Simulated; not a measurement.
# CuKRb2F6, PBE: a self-consistent calculation at fixed positions

Program: an electronic-structure code (development build), plane waves with its own PAW datasets. The cell is a known structure type with other elements put in, at an estimated volume. It was generated, and needn't be a real material.

## Input

Lengths are in Å, energies in eV and positions fractional. Keys for the starting density, mixing and convergence are left out.

```yaml
crystal:
  lattice:
    - [0.0, 4.46094, 4.46094]
    - [4.46094, 0.0, 4.46094]
    - [4.46094, 4.46094, 0.0]
  atoms:
    - { symbol: Cu, position: [0.0, 0.0, 0.0] }
    - { symbol: K, position: [0.5, 0.5, 0.5] }
    - { symbol: Rb, position: [0.25, 0.25, 0.25] }
    - { symbol: Rb, position: [0.75, 0.75, 0.75] }
    - { symbol: F, position: [0.228, 0.228, 0.772] }
    - { symbol: F, position: [0.772, 0.772, 0.228] }
    - { symbol: F, position: [0.772, 0.228, 0.228] }
    - { symbol: F, position: [0.228, 0.772, 0.772] }
    - { symbol: F, position: [0.228, 0.772, 0.228] }
    - { symbol: F, position: [0.772, 0.228, 0.772] }
kpoints:
  mp_grid: { grid: [4, 4, 4], shift: [0.0, 0.0, 0.0] }
magnetization:
  spin_polarized: false
scf:
  occupations: { method: fermi_dirac }
  lower_state_search: "off"
hamiltonian:
  pseudopotentials: { kind: paw }
  xc: pbe
basis:
  ecutwfc: 420
```

## Result

- Free energy: -19553.3579 eV per cell, -1955.3358 eV per atom (its zero depends on the PAW datasets)
- Energy extrapolated to zero smearing: -19553.2284 eV per cell
- Valence electrons: 88
- k-points at the start of the run: 8
- Spin: not polarised

Electrons near each atom are the smooth valence density's integral over a sphere (radii in Å: Cu 1.40, K 1.40, Rb 1.40, F 0.96). The spheres may overlap, only waves up to 11 Å⁻¹ are summed, and the values aren't ionic charges.

| Atom | Electrons |
|---|---|
| Cu 1 | 18.51 |
| K 2 | 7.96 |
| Rb 3 | 7.43 |
| Rb 4 | 7.43 |
| F 5 | 6.64 |
| F 6 | 6.64 |
| F 7 | 6.64 |
| F 8 | 6.64 |
| F 9 | 6.64 |
| F 10 | 6.64 |

Long-wave Fourier components of the smooth valence density, as its integral over the cell times exp(-iG·r), in electrons:

| h k l | d, Å | Re | Im |
|---|---|---|---|
| 0 0 1 | 5.151 | 15.2 | 0.00 |
| 0 1 0 | 5.151 | 15.2 | 0.00 |
| 1 0 0 | 5.151 | 15.2 | 0.00 |
| 1 1 1 | 5.151 | 15.2 | 0.00 |
| 0 1 1 | 4.461 | 24.1 | 0.00 |
| 1 0 1 | 4.461 | 24.1 | 0.00 |
| 1 1 0 | 4.461 | 24.1 | 0.00 |
| 0 1 -1 | 3.154 | 18.3 | 0.00 |
| 1 0 -1 | 3.154 | 18.3 | 0.00 |
| 1 1 2 | 3.154 | 18.3 | 0.00 |
| 1 2 1 | 3.154 | 18.3 | 0.00 |
| 1 -1 0 | 3.154 | 18.3 | 0.00 |
| 2 1 1 | 3.154 | 18.3 | 0.00 |
| 0 1 2 | 2.690 | 7.68 | 0.00 |

This state isn't known to be the ground state.
